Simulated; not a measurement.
# Si2Pd2Th, PBE: a self-consistent calculation at fixed positions

Program: an electronic-structure code (development build), plane waves with its own PAW datasets. The cell is a crystal's, with a point defect. It was generated, and needn't be a real material.

## Input

Lengths are in Å, energies in eV and positions fractional. Keys for the starting density, mixing and convergence are left out.

```yaml
crystal:
  lattice:
    - [-0.014792, 4.217292, 0.008663]
    - [4.163653, -0.014792, 0.016309]
    - [2.055111, 2.090987, -4.980755]
  atoms:
    - { symbol: Si, position: [0.790003, 0.237992, 0.464994] }
    - { symbol: Pd, position: [0.205406, 0.752982, 0.550363] }
    - { symbol: Si, position: [0.420903, 0.415889, 0.177953] }
    - { symbol: Pd, position: [0.626892, 0.601752, 0.76631] }
    - { symbol: Th, position: [0.057177, 0.961537, 0.979365] }
kpoints:
  mp_grid: { grid: [5, 5, 4], shift: [0.5, 0.0, 0.5] }
magnetization:
  spin_polarized: false
scf:
  occupations: { method: fermi_dirac }
  lower_state_search: "off"
hamiltonian:
  pseudopotentials: { kind: paw }
  xc: pbe
basis:
  ecutwfc: 420
```

## Result

- Free energy: -28452.2861 eV per cell, -5690.4572 eV per atom (its zero depends on the PAW datasets)
- Energy extrapolated to zero smearing: -28452.2417 eV per cell
- Valence electrons: 56
- k-points at the start of the run: 50
- Spin: not polarised

Electrons near each atom are the smooth valence density's integral over a sphere (radii in Å: Si 1.40, Pd 1.40, Th 1.40). The spheres may overlap, only waves up to 11 Å⁻¹ are summed, and the values aren't ionic charges.

| Atom | Electrons |
|---|---|
| Si 1 | 3.42 |
| Pd 2 | 17.70 |
| Si 3 | 4.01 |
| Pd 4 | 18.08 |
| Th 5 | 8.62 |

Long-wave Fourier components of the smooth valence density, as its integral over the cell times exp(-iG·r), in electrons:

| h k l | d, Å | Re | Im |
|---|---|---|---|
| 0 0 1 | 4.993 | -6.59 | 18.0 |
| 1 0 0 | 3.891 | -1.50 | -4.59 |
| 1 0 1 | 3.879 | -6.15 | 3.09 |
| 0 1 0 | 3.854 | -6.62 | 20.5 |
| 0 1 1 | 3.832 | -10.5 | -18.0 |
| 1 -1 0 | 2.973 | 3.41 | -7.03 |
| 1 1 1 | 2.952 | 3.59 | 0.94 |
| 1 0 -1 | 2.618 | 2.86 | 13.9 |
| 0 1 -1 | 2.610 | 11.0 | -0.73 |
| 1 0 2 | 2.608 | 4.53 | -17.3 |
| 0 1 2 | 2.590 | 15.6 | 1.80 |
| 1 -1 1 | 2.558 | 15.9 | 7.81 |
| 1 -1 -1 | 2.552 | 10.3 | -5.68 |
| 1 1 0 | 2.551 | 14.5 | -7.26 |

This state isn't known to be the ground state.
